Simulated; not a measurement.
# S2Rh4, a composed functional: a self-consistent calculation at fixed positions

Program: an electronic-structure code (development build), plane waves with its own PAW datasets. The cell is a known structure type with other elements put in, at an estimated volume. It was generated, and needn't be a real material.

## Input

Lengths are in Å, energies in eV and positions fractional. Keys for the starting density, mixing and convergence are left out.

```yaml
crystal:
  lattice:
    - [3.994962, 0.0, 0.0]
    - [-1.997481, 3.459741, 0.0]
    - [0.0, 0.0, 5.247624]
  atoms:
    - { symbol: S, position: [0.3333, 0.6667, 0.25] }
    - { symbol: S, position: [0.6666, 0.3333, 0.75] }
    - { symbol: Rh, position: [0.0, 0.0, 0.0] }
    - { symbol: Rh, position: [0.0, 0.0, 0.5] }
    - { symbol: Rh, position: [0.3333, 0.6667, 0.75] }
    - { symbol: Rh, position: [0.6666, 0.3333, 0.25] }
kpoints:
  mp_grid: { grid: [5, 5, 4], shift: [0.0, 0.0, 0.5] }
magnetization:
  spin_polarized: false
scf:
  occupations: { method: fermi_dirac }
  lower_state_search: "off"
hamiltonian:
  pseudopotentials: { kind: paw }
  xc: { exchange: b88, correlation: lda }
basis:
  ecutwfc: 420
```

## Result

- Free energy: -27720.9074 eV per cell, -4620.1512 eV per atom (its zero depends on the PAW datasets)
- Energy extrapolated to zero smearing: -27720.8081 eV per cell
- Valence electrons: 80
- k-points at the start of the run: 18
- Spin: not polarised

Electrons near each atom are the smooth valence density's integral over a sphere (radii in Å: S 1.32, Rh 1.40). The spheres may overlap, only waves up to 11 Å⁻¹ are summed, and the values aren't ionic charges.

| Atom | Electrons |
|---|---|
| S 1 | 5.90 |
| S 2 | 5.90 |
| Rh 3 | 16.67 |
| Rh 4 | 16.67 |
| Rh 5 | 16.88 |
| Rh 6 | 16.88 |

Long-wave Fourier components of the smooth valence density, as its integral over the cell times exp(-iG·r), in electrons:

| h k l | d, Å | Re | Im |
|---|---|---|---|
| 0 1 0 | 3.460 | 8.78 | 0.00 |
| 1 0 0 | 3.460 | 8.78 | 0.00 |
| 1 -1 0 | 3.460 | 8.78 | 0.00 |
| 0 1 1 | 2.889 | -13.8 | 0.00 |
| 0 1 -1 | 2.889 | 13.8 | 0.00 |
| 1 0 1 | 2.889 | 13.8 | 0.00 |
| 1 0 -1 | 2.889 | -13.8 | 0.00 |
| 1 -1 1 | 2.889 | -13.8 | 0.00 |
| 1 -1 -1 | 2.889 | 13.8 | 0.00 |
| 0 0 2 | 2.624 | -3.89 | 0.00 |
| 0 1 2 | 2.091 | 22.6 | 0.00 |
| 0 1 -2 | 2.091 | 22.6 | 0.00 |
| 1 0 2 | 2.091 | 22.6 | 0.00 |
| 1 0 -2 | 2.091 | 22.6 | 0.00 |

This state isn't known to be the ground state.
